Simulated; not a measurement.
# V2Sb4, PBE with spin-orbit coupling: a self-consistent calculation at fixed positions

Program: an electronic-structure code (development build), plane waves with its own PAW datasets. The cell is a known structure type with other elements put in, at an estimated volume. It was generated, and needn't be a real material.

## Input

Lengths are in Å, energies in eV and positions fractional. Keys for the starting density, mixing and convergence are left out.

```yaml
crystal:
  lattice:
    - [6.08839976, 0.0, 0.0]
    - [0.0, 6.9432502, 0.0]
    - [0.0, 0.0, 3.30455385]
  atoms:
    - { symbol: V, position: [0.0, 0.0, 0.0], spin: 2, spin_axis: [1.0, 0.0, 0.0] }
    - { symbol: V, position: [0.5, 0.5, 0.5], spin: 2, spin_axis: [1.0, 0.0, 0.0] }
    - { symbol: Sb, position: [0.1764, 0.3638, 0.0] }
    - { symbol: Sb, position: [0.8236, 0.6362, 0.0] }
    - { symbol: Sb, position: [0.6764, 0.1362, 0.5] }
    - { symbol: Sb, position: [0.3236, 0.8638, 0.5] }
kpoints:
  mp_grid: { grid: [3, 3, 5], shift: [0.0, 0.5, 0.0] }
magnetization:
  noncollinear: true
  spin_orbit: true
scf:
  occupations: { method: methfessel_paxton, width: 0.0274 }
hamiltonian:
  pseudopotentials: { kind: paw_fr }
  xc: pbe
basis:
  ecutwfc: 420
```

## Result

- Free energy: -31772.3068 eV per cell, -5295.3845 eV per atom (its zero depends on the PAW datasets)
- Energy extrapolated to zero smearing: -31772.3067 eV per cell
- Valence electrons: 86
- k-points at the start of the run: 12
- Spin: spinor wavefunctions
- Total spin moment of the cell: about (4.5, 0.0, 0.0) μB

Electrons near each atom are the smooth valence density's integral over a sphere (radii in Å: V 1.40, Sb 1.40). The spheres may overlap, only waves up to 11 Å⁻¹ are summed, and the values aren't ionic charges. The spin moments are the program's own, under a smooth weight round each atom that overlaps its neighbours', so an atom can show some of a neighbour's spin and they needn't add up to the total.

| Atom | Electrons | Spin moment (x, y, z), μB |
|---|---|---|
| V 1 | 12.11 | 1.73, 0.00, 0.00 |
| V 2 | 12.11 | 1.73, 0.00, 0.00 |
| Sb 3 | 13.18 | 0.02, 0.00, 0.00 |
| Sb 4 | 13.18 | 0.02, 0.00, 0.00 |
| Sb 5 | 13.18 | 0.02, 0.00, 0.00 |
| Sb 6 | 13.18 | 0.02, 0.00, 0.00 |

Long-wave Fourier components of the smooth valence density, as its integral over the cell times exp(-iG·r), in electrons:

| h k l | d, Å | Re | Im |
|---|---|---|---|
| 1 1 0 | 4.578 | 7.45 | 0.00 |
| 1 -1 0 | 4.578 | 7.45 | 0.00 |
| 0 2 0 | 3.472 | 12.8 | 0.00 |
| 2 0 0 | 3.044 | -4.86 | 0.00 |
| 1 2 0 | 3.016 | 31.5 | 0.00 |
| 1 -2 0 | 3.016 | -31.5 | 0.00 |
| 0 1 1 | 2.984 | -6.54 | 0.00 |
| 0 1 -1 | 2.984 | -6.54 | 0.00 |
| 1 0 1 | 2.904 | 31.8 | 0.00 |
| 1 0 -1 | 2.904 | 31.8 | 0.00 |
| 2 1 0 | 2.788 | -20.1 | 0.00 |
| 2 -1 0 | 2.788 | 20.1 | 0.00 |
| 1 1 1 | 2.679 | -21.7 | 0.00 |
| 1 1 -1 | 2.679 | -21.7 | 0.00 |

This state isn't known to be the ground state.
